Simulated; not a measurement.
# Ni6Hf2, a composed functional +U: a self-consistent calculation at fixed positions

Program: an electronic-structure code (development build), plane waves with its own PAW datasets. The cell is a known structure type with other elements put in, at an estimated volume. It was generated, and needn't be a real material.

## Input

Lengths are in Å, energies in eV and positions fractional. Keys for the starting density, mixing and convergence are left out.

```yaml
crystal:
  lattice:
    - [5.4383815, 0.0, 0.0]
    - [-2.71919025, 4.70977774, 0.0]
    - [0.0, 0.0, 4.40827463]
  atoms:
    - { symbol: Ni, position: [0.829, 0.658, 0.25] }
    - { symbol: Ni, position: [0.171, 0.829, 0.75] }
    - { symbol: Ni, position: [0.342, 0.171, 0.25] }
    - { symbol: Ni, position: [0.171, 0.342, 0.75] }
    - { symbol: Ni, position: [0.829, 0.171, 0.25] }
    - { symbol: Ni, position: [0.658, 0.829, 0.75] }
    - { symbol: Hf, position: [0.3333, 0.6667, 0.25] }
    - { symbol: Hf, position: [0.6666, 0.3333, 0.75] }
kpoints:
  mp_grid: { grid: [4, 4, 4], shift: [0.0, 0.0, 0.0] }
magnetization:
  spin_polarized: false
scf:
  occupations: { method: fermi_dirac, width: 0.0164 }
  lower_state_search: "off"
hamiltonian:
  pseudopotentials: { kind: paw }
  xc: { exchange: { pbe: 0.3, rpw86: 0.7 }, correlation: lyp }
  hubbard: { projectors: atomic, sites: [{ species: Ni, l: d, u_eff: 1.11 }] }
basis:
  ecutwfc: 420
```

## Result

- Free energy: -66675.4900 eV per cell, -8334.4363 eV per atom (its zero depends on the PAW datasets)
- Energy extrapolated to zero smearing: -66675.4892 eV per cell
- Valence electrons: 160
- k-points at the start of the run: 21
- Spin: not polarised

Electrons near each atom are the smooth valence density's integral over a sphere (radii in Å: Ni 1.38, Hf 1.40). The spheres may overlap, only waves up to 11 Å⁻¹ are summed, and the values aren't ionic charges.

| Atom | Electrons |
|---|---|
| Ni 1 | 17.73 |
| Ni 2 | 17.73 |
| Ni 3 | 17.73 |
| Ni 4 | 17.73 |
| Ni 5 | 17.73 |
| Ni 6 | 17.73 |
| Hf 7 | 24.11 |
| Hf 8 | 24.11 |

Eigenvalues of the Hubbard occupation matrices (for one spin):

- Ni 1 3d: 0.89 0.90 0.90 0.94 0.95
- Ni 2 3d: 0.89 0.90 0.90 0.94 0.95
- Ni 3 3d: 0.89 0.90 0.90 0.94 0.95
- Ni 4 3d: 0.89 0.90 0.90 0.94 0.95
- Ni 5 3d: 0.89 0.90 0.90 0.94 0.95
- Ni 6 3d: 0.89 0.90 0.90 0.94 0.95

Long-wave Fourier components of the smooth valence density, as its integral over the cell times exp(-iG·r), in electrons:

| h k l | d, Å | Re | Im |
|---|---|---|---|
| 0 1 0 | 4.710 | -8.65 | 0.00 |
| 1 0 0 | 4.710 | -8.66 | -0.01 |
| 1 -1 0 | 4.710 | -8.66 | -0.01 |
| 0 1 1 | 3.218 | 5.39 | 0.00 |
| 0 1 -1 | 3.218 | -5.39 | 0.00 |
| 1 0 1 | 3.218 | -5.38 | -0.01 |
| 1 0 -1 | 3.218 | 5.38 | 0.01 |
| 1 -1 1 | 3.218 | 5.38 | 0.01 |
| 1 -1 -1 | 3.218 | -5.38 | -0.01 |
| 1 1 0 | 2.719 | 6.65 | 0.01 |
| 1 -2 0 | 2.719 | 6.65 | 0.01 |
| 2 -1 0 | 2.719 | 6.65 | 0.02 |
| 0 2 0 | 2.355 | -49.9 | 0.00 |
| 2 0 0 | 2.355 | -49.9 | -0.01 |

This state isn't known to be the ground state.
